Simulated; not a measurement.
# Ru4La2, r2SCAN: a self-consistent calculation at fixed positions

Program: an electronic-structure code (development build), plane waves with its own PAW datasets. The cell is disordered. It was generated, and needn't be a real material.

## Input

Lengths are in Å, energies in eV and positions fractional. Keys for the starting density, mixing and convergence are left out.

```yaml
crystal:
  lattice:
    - [4.310159, -0.466148, 0.126985]
    - [1.939312, 5.567343, -0.570759]
    - [-1.461858, -0.017726, 5.258018]
  atoms:
    - { symbol: Ru, position: [0.635728, 0.324381, 0.904275] }
    - { symbol: Ru, position: [0.556352, 0.942035, 0.999517] }
    - { symbol: Ru, position: [0.939873, 0.609458, 0.220882] }
    - { symbol: Ru, position: [0.634361, 0.366289, 0.444333] }
    - { symbol: La, position: [0.283444, 0.002119, 0.446368] }
    - { symbol: La, position: [0.067006, 0.668152, 0.755262] }
kpoints:
  mp_grid: { grid: [4, 3, 4], shift: [0.5, 0.5, 0.0] }
magnetization:
  spin_polarized: false
scf:
  occupations: { method: fermi_dirac }
  lower_state_search: "off"
hamiltonian:
  pseudopotentials: { kind: paw }
  xc: r2scan
basis:
  ecutwfc: 500
```

## Result

- Free energy: -36089.3820 eV per cell, -6014.8970 eV per atom (its zero depends on the PAW datasets)
- Energy extrapolated to zero smearing: -36089.2565 eV per cell
- Valence electrons: 86
- k-points at the start of the run: 24
- Spin: not polarised

Electrons near each atom are the smooth valence density's integral over a sphere (radii in Å: Ru 1.40, La 1.40). The spheres may overlap, only waves up to 11 Å⁻¹ are summed, and the values aren't ionic charges.

| Atom | Electrons |
|---|---|
| Ru 1 | 15.09 |
| Ru 2 | 15.22 |
| Ru 3 | 15.20 |
| Ru 4 | 15.05 |
| La 5 | 8.34 |
| La 6 | 8.51 |

Long-wave Fourier components of the smooth valence density, as its integral over the cell times exp(-iG·r), in electrons:

| h k l | d, Å | Re | Im |
|---|---|---|---|
| 0 1 0 | 5.720 | -9.14 | -2.02 |
| 0 0 1 | 5.250 | 7.45 | -5.05 |
| 0 1 -1 | 4.165 | 1.69 | 1.82 |
| 1 0 0 | 4.139 | -11.8 | 18.3 |
| 1 1 0 | 3.696 | -1.67 | 6.32 |
| 1 0 -1 | 3.634 | -9.10 | 15.2 |
| 0 1 1 | 3.626 | 11.9 | 8.97 |
| 1 1 -1 | 3.506 | -8.48 | -4.78 |
| 1 -1 0 | 3.091 | -21.3 | -27.7 |
| 1 0 1 | 2.967 | -3.42 | 0.32 |
| 0 2 0 | 2.860 | 3.95 | 10.4 |
| 1 -1 -1 | 2.760 | -3.51 | 9.09 |
| 1 1 1 | 2.696 | -13.7 | 15.2 |
| 0 2 -1 | 2.672 | 7.03 | 8.83 |

This state isn't known to be the ground state.
